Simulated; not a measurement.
# Hg2Br2Se2, a composed functional: a self-consistent calculation at fixed positions

Program: an electronic-structure code (development build), plane waves with its own PAW datasets. The cell is a known structure type with other elements put in, at an estimated volume. It was generated, and needn't be a real material.

## Input

Lengths are in Å, energies in eV and positions fractional. Keys for the starting density, mixing and convergence are left out.

```yaml
crystal:
  lattice:
    - [6.380692, 0.0, 0.0]
    - [0.0, 4.373283, 0.0]
    - [-0.207296, 0.0, 8.928514]
  atoms:
    - { symbol: Hg, position: [0.049, 0.25, 0.202] }
    - { symbol: Hg, position: [0.951, 0.75, 0.798] }
    - { symbol: Br, position: [0.737, 0.25, 0.027] }
    - { symbol: Br, position: [0.263, 0.75, 0.973] }
    - { symbol: Se, position: [0.351, 0.25, 0.364] }
    - { symbol: Se, position: [0.649, 0.75, 0.636] }
kpoints:
  mp_grid: { grid: [2, 3, 1], shift: [0, 0, 0] }
magnetization:
  spin_polarized: false
scf:
  occupations: { method: gaussian, width: 0.2174 }
hamiltonian:
  pseudopotentials: { kind: paw }
  xc:
    exchange: pbe
    correlation: pbe
    exx: { coeff: 0.383, omega: 0.286 }
total_charge: -1
basis:
  ecutwfc: 420
```

## Result

The hybrid ran on the mesh above. Its free energy and density were then corrected to a 3×4×2 mesh, by adding the change that a PBE run showed between the two meshes.

- Free energy: -44148.0445 eV per cell, -7358.0074 eV per atom (its zero depends on the PAW datasets)
- Valence electrons: 87
- k-points at the start of the run: 4
- Spin: not polarised

Electrons near each atom are the smooth valence density's integral over a sphere (radii in Å: Hg 1.40, Br 1.40, Se 1.40). The spheres may overlap, only waves up to 11 Å⁻¹ are summed, and the values aren't ionic charges.

| Atom | Electrons |
|---|---|
| Hg 1 | 18.64 |
| Hg 2 | 18.64 |
| Br 3 | 6.13 |
| Br 4 | 6.13 |
| Se 5 | 14.91 |
| Se 6 | 14.91 |

Long-wave Fourier components of the smooth valence density, as its integral over the cell times exp(-iG·r), in electrons:

| h k l | d, Å | Re | Im |
|---|---|---|---|
| 0 0 1 | 8.928 | 3.60 | 0.00 |
| 1 0 0 | 6.379 | 15.4 | 0.00 |
| 1 0 -1 | 5.248 | 44.4 | 0.00 |
| 1 0 1 | 5.134 | -5.50 | 0.00 |
| 0 0 2 | 4.464 | -20.8 | 0.00 |
| 0 1 1 | 3.928 | -48.9 | 0.00 |
| 0 1 -1 | 3.928 | 48.9 | 0.00 |
| 1 0 -2 | 3.698 | -38.2 | 0.00 |
| 1 0 2 | 3.618 | -3.61 | 0.00 |
| 1 1 0 | 3.607 | -20.6 | 0.00 |
| 1 -1 0 | 3.607 | 20.6 | 0.00 |
| 1 1 -1 | 3.360 | 30.9 | 0.00 |
| 1 -1 -1 | 3.360 | -30.9 | 0.00 |
| 1 1 1 | 3.329 | 2.39 | 0.00 |

This state isn't known to be the ground state.
